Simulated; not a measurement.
# TiOsFe3Al3, r2SCAN: a self-consistent calculation at fixed positions

Program: an electronic-structure code (development build), plane waves with its own PAW datasets. The cell is a stack of two films. It was generated, and needn't be a real material.

## Input

Lengths are in Å, energies in eV and positions fractional. Keys for the starting density, mixing and convergence are left out.

```yaml
crystal:
  lattice:
    - [3.784606, -0.019771, 0.018123]
    - [-0.016455, 3.068396, -0.004113]
    - [0.052653, -0.014359, 10.698862]
  atoms:
    - { symbol: Ti, position: [0.296201, 0.744747, 0.077605], spin: 1.0 }
    - { symbol: Os, position: [0.786766, 0.193984, 0.186774], spin: 2.0 }
    - { symbol: Fe, position: [0.621753, 0.65069, 0.433114], spin: 4.0 }
    - { symbol: Fe, position: [0.203786, 0.720522, 0.646812], spin: 4.0 }
    - { symbol: Fe, position: [0.651044, 0.706522, 0.848173], spin: 4.0 }
    - { symbol: Al, position: [0.16561, 0.155829, 0.423554] }
    - { symbol: Al, position: [0.635019, 0.139836, 0.640663] }
    - { symbol: Al, position: [0.069093, 0.187386, 0.846439] }
kpoints:
  mp_grid: { grid: [5, 6, 2], shift: [0.5, 0.5, 0.0] }
magnetization:
  spin_polarized: true
scf:
  occupations: { method: gaussian, width: 0.066 }
hamiltonian:
  pseudopotentials: { kind: paw }
  xc: r2scan
basis:
  ecutwfc: 500
```

## Result

- Free energy: -28977.9769 eV per cell, -3622.2471 eV per atom (its zero depends on the PAW datasets)
- Energy extrapolated to zero smearing: -28977.9725 eV per cell
- Valence electrons: 85
- k-points at the start of the run: 30
- Spin: collinear
- Total spin moment of the cell: about 6.7 μB

Electrons near each atom are the smooth valence density's integral over a sphere (radii in Å: Ti 1.40, Os 1.40, Fe 1.40, Al 1.40). The spheres may overlap, only waves up to 11 Å⁻¹ are summed, and the values aren't ionic charges. The spin moments are the program's own, from other spheres that don't overlap.

| Atom | Electrons | Spin moment, μB |
|---|---|---|
| Ti 1 | 10.82 | -0.09 |
| Os 2 | 14.64 | 0.20 |
| Fe 3 | 15.69 | 2.45 |
| Fe 4 | 15.91 | 2.13 |
| Fe 5 | 15.83 | 2.18 |
| Al 6 | 2.35 | -0.06 |
| Al 7 | 2.73 | -0.04 |
| Al 8 | 2.61 | -0.04 |

Long-wave Fourier components of the smooth valence density, as its integral over the cell times exp(-iG·r), in electrons:

| h k l | d, Å | Re | Im |
|---|---|---|---|
| 0 0 1 | 10.698 | -1.08 | 2.27 |
| 0 0 2 | 5.349 | -2.76 | -6.05 |
| 1 0 0 | 3.784 | -12.2 | 9.11 |
| 1 0 1 | 3.579 | 11.3 | 1.87 |
| 0 0 3 | 3.566 | -13.5 | -8.43 |
| 1 0 -1 | 3.557 | -8.75 | 2.99 |
| 1 0 2 | 3.104 | -31.0 | -19.9 |
| 1 0 -2 | 3.075 | 17.1 | 9.10 |
| 0 1 0 | 3.068 | -8.04 | 29.2 |
| 0 1 -1 | 2.951 | 24.2 | -1.59 |
| 0 1 1 | 2.947 | -11.7 | -9.36 |
| 0 0 4 | 2.675 | -21.9 | 11.5 |
| 0 1 -2 | 2.664 | 1.00 | 15.6 |
| 0 1 2 | 2.659 | -10.4 | 1.07 |

This state isn't known to be the ground state.
